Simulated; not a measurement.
# LuO8Tl2Cs3, a composed functional: a self-consistent calculation at fixed positions

Program: an electronic-structure code (development build), plane waves with its own PAW datasets. The cell is a known structure type with other elements put in, at an estimated volume. It was generated, and needn't be a real material.

## Input

Lengths are in Å, energies in eV and positions fractional. Keys for the starting density, mixing and convergence are left out.

```yaml
crystal:
  lattice:
    - [6.457068, 0.0, 0.0]
    - [-3.228534, 5.591986, 0.0]
    - [0.0, 0.0, 8.357243]
  atoms:
    - { symbol: Lu, position: [0.0, 0.0, 0.5] }
    - { symbol: O, position: [0.6667, 0.3333, 0.036] }
    - { symbol: O, position: [0.3333, 0.6667, 0.964] }
    - { symbol: Tl, position: [0.6667, 0.3333, 0.2541] }
    - { symbol: Tl, position: [0.3333, 0.6667, 0.7459] }
    - { symbol: Cs, position: [0.0, 0.0, 0.0] }
    - { symbol: O, position: [0.3485, 0.1743, 0.3298] }
    - { symbol: O, position: [0.8257, 0.1742, 0.3298] }
    - { symbol: O, position: [0.8258, 0.6515, 0.3298] }
    - { symbol: O, position: [0.1743, 0.3485, 0.6702] }
    - { symbol: O, position: [0.1742, 0.8257, 0.6702] }
    - { symbol: O, position: [0.6515, 0.8258, 0.6702] }
    - { symbol: Cs, position: [0.6667, 0.3333, 0.7058] }
    - { symbol: Cs, position: [0.3333, 0.6667, 0.2942] }
kpoints:
  mp_grid: { grid: [3, 3, 2], shift: [0.0, 0.0, 0.0] }
magnetization:
  spin_polarized: false
scf:
  occupations: { method: fermi_dirac }
  lower_state_search: "off"
hamiltonian:
  pseudopotentials: { kind: paw }
  xc: { exchange: r2scan, correlation: pbe }
basis:
  ecutwfc: 500
```

## Result

- Free energy: -59248.8140 eV per cell, -4232.0581 eV per atom (its zero depends on the PAW datasets)
- Energy extrapolated to zero smearing: -59248.5505 eV per cell
- Valence electrons: 126
- k-points at the start of the run: 8
- Spin: not polarised

Electrons near each atom are the smooth valence density's integral over a sphere (radii in Å: Lu 1.40, O 0.95, Tl 1.40, Cs 1.40). The spheres may overlap, only waves up to 11 Å⁻¹ are summed, and the values aren't ionic charges.

| Atom | Electrons |
|---|---|
| Lu 1 | 22.59 |
| O 2 | 5.65 |
| O 3 | 5.65 |
| Tl 4 | 12.55 |
| Tl 5 | 12.55 |
| Cs 6 | 6.68 |
| O 7 | 5.68 |
| O 8 | 5.68 |
| O 9 | 5.68 |
| O 10 | 5.68 |
| O 11 | 5.68 |
| O 12 | 5.68 |
| Cs 13 | 6.71 |
| Cs 14 | 6.71 |

Long-wave Fourier components of the smooth valence density, as its integral over the cell times exp(-iG·r), in electrons:

| h k l | d, Å | Re | Im |
|---|---|---|---|
| 0 0 1 | 8.357 | -26.0 | 0.00 |
| 1 0 0 | 5.592 | 9.48 | 0.00 |
| 0 1 0 | 5.592 | 9.48 | 0.00 |
| 1 -1 0 | 5.592 | 9.45 | 0.00 |
| 1 0 1 | 4.647 | -1.84 | 0.00 |
| 1 0 -1 | 4.647 | -39.2 | 0.00 |
| 0 1 1 | 4.647 | -39.2 | 0.00 |
| 0 1 -1 | 4.647 | -1.84 | 0.00 |
| 1 -1 1 | 4.647 | -39.2 | 0.00 |
| 1 -1 -1 | 4.647 | -1.85 | 0.00 |
| 0 0 2 | 4.179 | -8.94 | 0.00 |
| 0 1 2 | 3.347 | 27.7 | 0.00 |
| 0 1 -2 | 3.347 | 24.7 | 0.00 |
| 1 0 2 | 3.347 | 24.7 | 0.00 |

This state isn't known to be the ground state.
